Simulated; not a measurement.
# Cs2Ni2Cl6, PBE: a self-consistent calculation at fixed positions

Program: an electronic-structure code (development build), plane waves with its own PAW datasets. The cell is strained, with displaced atoms. It was generated, and needn't be a real material.

## Input

Lengths are in Å, energies in eV and positions fractional. Keys for the starting density, mixing and convergence are left out.

```yaml
crystal:
  lattice:
    - [6.934673, 0.041066, -0.056242]
    - [-3.431772, 6.158843, 0.078538]
    - [-0.046619, 0.048255, 5.748099]
  atoms:
    - { symbol: Cs, position: [0.314148, 0.682124, 0.729315] }
    - { symbol: Cs, position: [0.652888, 0.309662, 0.315791] }
    - { symbol: Ni, position: [0.942928, 0.978119, 0.002012] }
    - { symbol: Ni, position: [0.001302, 0.983492, 0.456051] }
    - { symbol: Cl, position: [0.145068, 0.323582, 0.230323] }
    - { symbol: Cl, position: [0.829382, 0.125757, 0.779093] }
    - { symbol: Cl, position: [0.698783, 0.858079, 0.266635] }
    - { symbol: Cl, position: [0.866738, 0.733729, 0.754783] }
    - { symbol: Cl, position: [0.148092, 0.836003, 0.246594] }
    - { symbol: Cl, position: [0.300769, 0.20461, 0.768472] }
kpoints:
  mp_grid: { grid: [3, 3, 3], shift: [0.5, 0.5, 0.0] }
magnetization:
  spin_polarized: false
scf:
  occupations: { method: fermi_dirac }
  lower_state_search: "off"
hamiltonian:
  pseudopotentials: { kind: paw }
  xc: pbe
basis:
  ecutwfc: 420
```

## Result

- Free energy: -29507.1867 eV per cell, -2950.7187 eV per atom (its zero depends on the PAW datasets)
- Energy extrapolated to zero smearing: -29506.9937 eV per cell
- Valence electrons: 96
- k-points at the start of the run: 14
- Spin: not polarised

Electrons near each atom are the smooth valence density's integral over a sphere (radii in Å: Cs 1.40, Ni 1.38, Cl 1.28). The spheres may overlap, only waves up to 11 Å⁻¹ are summed, and the values aren't ionic charges.

| Atom | Electrons |
|---|---|
| Cs 1 | 6.69 |
| Cs 2 | 6.69 |
| Ni 3 | 18.20 |
| Ni 4 | 17.80 |
| Cl 5 | 6.21 |
| Cl 6 | 6.40 |
| Cl 7 | 6.41 |
| Cl 8 | 6.36 |
| Cl 9 | 6.30 |
| Cl 10 | 6.20 |

Long-wave Fourier components of the smooth valence density, as its integral over the cell times exp(-iG·r), in electrons:

| h k l | d, Å | Re | Im |
|---|---|---|---|
| 0 1 0 | 6.178 | 37.2 | 4.12 |
| 1 0 0 | 6.078 | 35.9 | 5.06 |
| 1 -1 0 | 6.016 | 35.2 | 3.91 |
| 0 0 1 | 5.747 | -0.62 | -4.19 |
| 0 1 1 | 4.244 | 0.44 | -3.91 |
| 1 -1 -1 | 4.203 | 4.04 | 8.70 |
| 1 0 -1 | 4.189 | 0.12 | 7.85 |
| 0 1 -1 | 4.173 | 2.97 | 3.71 |
| 1 0 1 | 4.163 | 3.68 | -0.31 |
| 1 -1 1 | 4.110 | 0.08 | 4.48 |
| 1 1 0 | 3.560 | 27.3 | 14.4 |
| 1 -2 0 | 3.523 | 27.9 | 0.41 |
| 2 -1 0 | 3.467 | 26.3 | 6.75 |
| 0 2 0 | 3.089 | 10.8 | 9.74 |

This state isn't known to be the ground state.
